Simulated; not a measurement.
# H2Gd2C, PBE +U: a self-consistent calculation at fixed positions

Program: an electronic-structure code (development build), plane waves with its own PAW datasets. The cell is a known structure type with other elements put in, then strained and with its atoms displaced. It was generated, and needn't be a real material.

## Input

Lengths are in Å, energies in eV and positions fractional. Keys for the starting density, mixing and convergence are left out.

```yaml
crystal:
  lattice:
    - [1.896177, 3.30168, 0.018849]
    - [-1.883759, 3.29451, 0.025126]
    - [-0.010299, 0.041653, 6.143645]
  atoms:
    - { symbol: H, position: [0.259925, 0.418978, 0.636837] }
    - { symbol: H, position: [0.625442, 0.652444, 0.35877] }
    - { symbol: Gd, position: [0.349281, 0.303178, 0.249765] }
    - { symbol: Gd, position: [0.710078, 0.627562, 0.794491] }
    - { symbol: C, position: [0.980053, 0.006287, 0.011309] }
kpoints:
  mp_grid: { grid: [6, 6, 3], shift: [0.0, 0.0, 0.0] }
magnetization:
  spin_polarized: true
scf:
  occupations: { method: fermi_dirac }
hamiltonian:
  pseudopotentials: { kind: paw }
  xc: pbe
  hubbard:
    projectors: all-electron-ortho-atomic
    sites: [{ species: Gd, l: f, u_eff: 4.35 }]
basis:
  ecutwfc: 420
```

## Result

- Free energy: -18948.7354 eV per cell, -3789.7471 eV per atom (its zero depends on the PAW datasets)
- Energy extrapolated to zero smearing: -18948.7206 eV per cell
- Valence electrons: 42
- k-points at the start of the run: 56
- Spin: collinear
- Total spin moment of the cell: about 14.1 μB

Electrons near each atom are the smooth valence density's integral over a sphere (radii in Å: H 0.66, Gd 1.40, C 1.06). The spheres may overlap, only waves up to 11 Å⁻¹ are summed, and the values aren't ionic charges. The spin moments are the program's own, from other spheres that don't overlap.

| Atom | Electrons | Spin moment, μB |
|---|---|---|
| H 1 | 0.68 | -0.02 |
| H 2 | 0.68 | -0.02 |
| Gd 3 | 15.70 | 6.81 |
| Gd 4 | 15.74 | 6.74 |
| C 5 | 3.59 | -0.18 |

Long-wave Fourier components of the smooth valence density, as its integral over the cell times exp(-iG·r), in electrons:

| h k l | d, Å | Re | Im |
|---|---|---|---|
| 0 0 1 | 6.143 | 6.81 | -0.87 |
| 1 1 0 | 3.298 | -10.1 | -0.22 |
| 1 0 0 | 3.285 | -7.26 | 1.86 |
| 0 1 0 | 3.274 | -9.94 | -2.37 |
| 0 0 2 | 3.072 | -17.4 | 5.24 |
| 1 1 1 | 2.922 | 16.8 | -1.71 |
| 1 0 1 | 2.901 | -14.6 | 6.89 |
| 0 1 1 | 2.901 | -14.6 | -2.05 |
| 1 0 -1 | 2.892 | 18.6 | -0.50 |
| 1 1 -1 | 2.889 | -14.2 | -2.55 |
| 0 1 -1 | 2.878 | 16.8 | 5.41 |
| 1 1 2 | 2.263 | 14.1 | -2.74 |
| 0 1 2 | 2.251 | 4.99 | -0.40 |
| 1 0 2 | 2.248 | 2.77 | -1.53 |

This state isn't known to be the ground state.
